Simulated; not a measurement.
# EuGeLi2S4, PBE: a self-consistent calculation at fixed positions

Program: an electronic-structure code (development build), plane waves with its own PAW datasets. The cell is a crystal's, with a point defect. It was generated, and needn't be a real material.

## Input

Lengths are in Å, energies in eV and positions fractional. Keys for the starting density, mixing and convergence are left out.

```yaml
crystal:
  lattice:
    - [-3.060518, 3.008873, 3.748588]
    - [3.255013, -3.186247, 4.064825]
    - [3.31994, 3.445668, -3.899427]
  atoms:
    - { symbol: Eu, position: [0.040363, 0.018453, 0.025202] }
    - { symbol: Ge, position: [0.499935, 0.496611, 0.000353] }
    - { symbol: Li, position: [0.477064, 0.470801, 0.604077] }
    - { symbol: S, position: [0.538036, 0.137377, 0.02442] }
    - { symbol: S, position: [0.86936, 0.858526, 0.388899] }
    - { symbol: S, position: [0.163191, 0.524121, 0.009813] }
    - { symbol: Li, position: [0.753514, 0.240861, 0.491023] }
    - { symbol: S, position: [0.234161, 0.730402, 0.491811] }
kpoints:
  mp_grid: { grid: [4, 4, 4], shift: [0.0, 0.0, 0.0] }
magnetization:
  spin_polarized: false
scf:
  occupations: { method: tetrahedron }
  lower_state_search: "off"
hamiltonian:
  pseudopotentials: { kind: paw }
  xc: pbe
total_charge: 1
basis:
  ecutwfc: 420
```

## Result

- Free energy: -17081.7197 eV per cell, -2135.2150 eV per atom (its zero depends on the PAW datasets)
- Valence electrons: 60
- k-points at the start of the run: 36
- Spin: not polarised

Electrons near each atom are the smooth valence density's integral over a sphere (radii in Å: Eu 1.40, Ge 1.40, Li 1.40, S 1.32). The spheres may overlap, only waves up to 11 Å⁻¹ are summed, and the values aren't ionic charges.

| Atom | Electrons |
|---|---|
| Eu 1 | 14.60 |
| Ge 2 | 13.48 |
| Li 3 | 2.79 |
| S 4 | 5.31 |
| S 5 | 5.30 |
| S 6 | 5.55 |
| Li 7 | 2.73 |
| S 8 | 5.14 |

Long-wave Fourier components of the smooth valence density, as its integral over the cell times exp(-iG·r), in electrons:

| h k l | d, Å | Re | Im |
|---|---|---|---|
| 0 1 0 | 5.153 | -0.11 | 0.58 |
| 0 1 -1 | 5.087 | -2.21 | -3.49 |
| 1 0 -1 | 4.891 | -3.96 | -1.31 |
| 1 0 0 | 4.848 | -0.03 | -5.20 |
| 0 0 1 | 4.789 | 21.6 | -4.71 |
| 1 -1 0 | 4.415 | 17.8 | -1.18 |
| 1 1 -1 | 3.900 | 9.78 | -1.30 |
| 1 -1 -1 | 3.276 | 17.5 | 0.34 |
| 1 -1 1 | 3.217 | 16.4 | -2.72 |
| 0 2 -1 | 3.029 | 24.0 | -6.98 |
| 1 1 0 | 3.027 | 22.3 | 5.40 |
| 1 1 -2 | 3.021 | 22.7 | 6.51 |
| 0 1 1 | 2.841 | 0.26 | -8.14 |
| 2 0 -1 | 2.827 | 20.7 | -9.36 |

A later search on this cell and these settings reached a state 1.8 meV per atom lower, so the state above isn't the ground state.
